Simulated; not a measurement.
# In2Se2, PBE: a self-consistent calculation at fixed positions

Program: an electronic-structure code (development build), plane waves with its own PAW datasets. The cell is a known structure type with other elements put in, then strained and with its atoms displaced. It was generated, and needn't be a real material.

## Input

Lengths are in Å, energies in eV and positions fractional. Keys for the starting density, mixing and convergence are left out.

```yaml
crystal:
  lattice:
    - [4.256613, -0.008339, -0.026989]
    - [2.139507, -5.782898, 0.001054]
    - [0.027898, 0.011196, -4.497002]
  atoms:
    - { symbol: In, position: [0.387666, 0.153417, 0.707267] }
    - { symbol: In, position: [0.582008, 0.820833, 0.310787] }
    - { symbol: Se, position: [0.06119, 0.701143, 0.751986] }
    - { symbol: Se, position: [0.935805, 0.284149, 0.194204] }
kpoints:
  mp_grid: { grid: [5, 3, 4], shift: [0.0, 0.5, 0.0] }
magnetization:
  spin_polarized: false
scf:
  occupations: { method: fermi_dirac }
  lower_state_search: "off"
hamiltonian:
  pseudopotentials: { kind: paw }
  xc: pbe
basis:
  ecutwfc: 420
```

## Result

- Free energy: -22133.8292 eV per cell, -5533.4573 eV per atom (its zero depends on the PAW datasets)
- Energy extrapolated to zero smearing: -22133.7825 eV per cell
- Valence electrons: 58
- k-points at the start of the run: 31
- Spin: not polarised

Electrons near each atom are the smooth valence density's integral over a sphere (radii in Å: In 1.40, Se 1.40). The spheres may overlap, only waves up to 11 Å⁻¹ are summed, and the values aren't ionic charges.

| Atom | Electrons |
|---|---|
| In 1 | 11.33 |
| In 2 | 11.35 |
| Se 3 | 14.81 |
| Se 4 | 14.80 |

Long-wave Fourier components of the smooth valence density, as its integral over the cell times exp(-iG·r), in electrons:

| h k l | d, Å | Re | Im |
|---|---|---|---|
| 0 1 0 | 5.779 | 3.53 | 0.54 |
| 0 0 1 | 4.497 | -1.55 | 1.15 |
| 1 1 0 | 3.999 | -13.1 | -2.73 |
| 1 0 0 | 3.989 | 8.40 | -1.22 |
| 0 1 -1 | 3.558 | 4.93 | -4.97 |
| 0 1 1 | 3.540 | -12.2 | -4.84 |
| 1 0 1 | 3.004 | 23.7 | 2.57 |
| 1 1 1 | 3.003 | -21.7 | -4.80 |
| 1 1 -1 | 2.974 | 31.4 | -0.08 |
| 1 0 -1 | 2.964 | -8.53 | 0.11 |
| 0 2 0 | 2.889 | -25.3 | -2.85 |
| 1 2 0 | 2.862 | -22.0 | -2.46 |
| 1 -1 0 | 2.851 | -11.6 | 0.49 |
| 0 2 -1 | 2.436 | -20.0 | -0.85 |

This state isn't known to be the ground state.
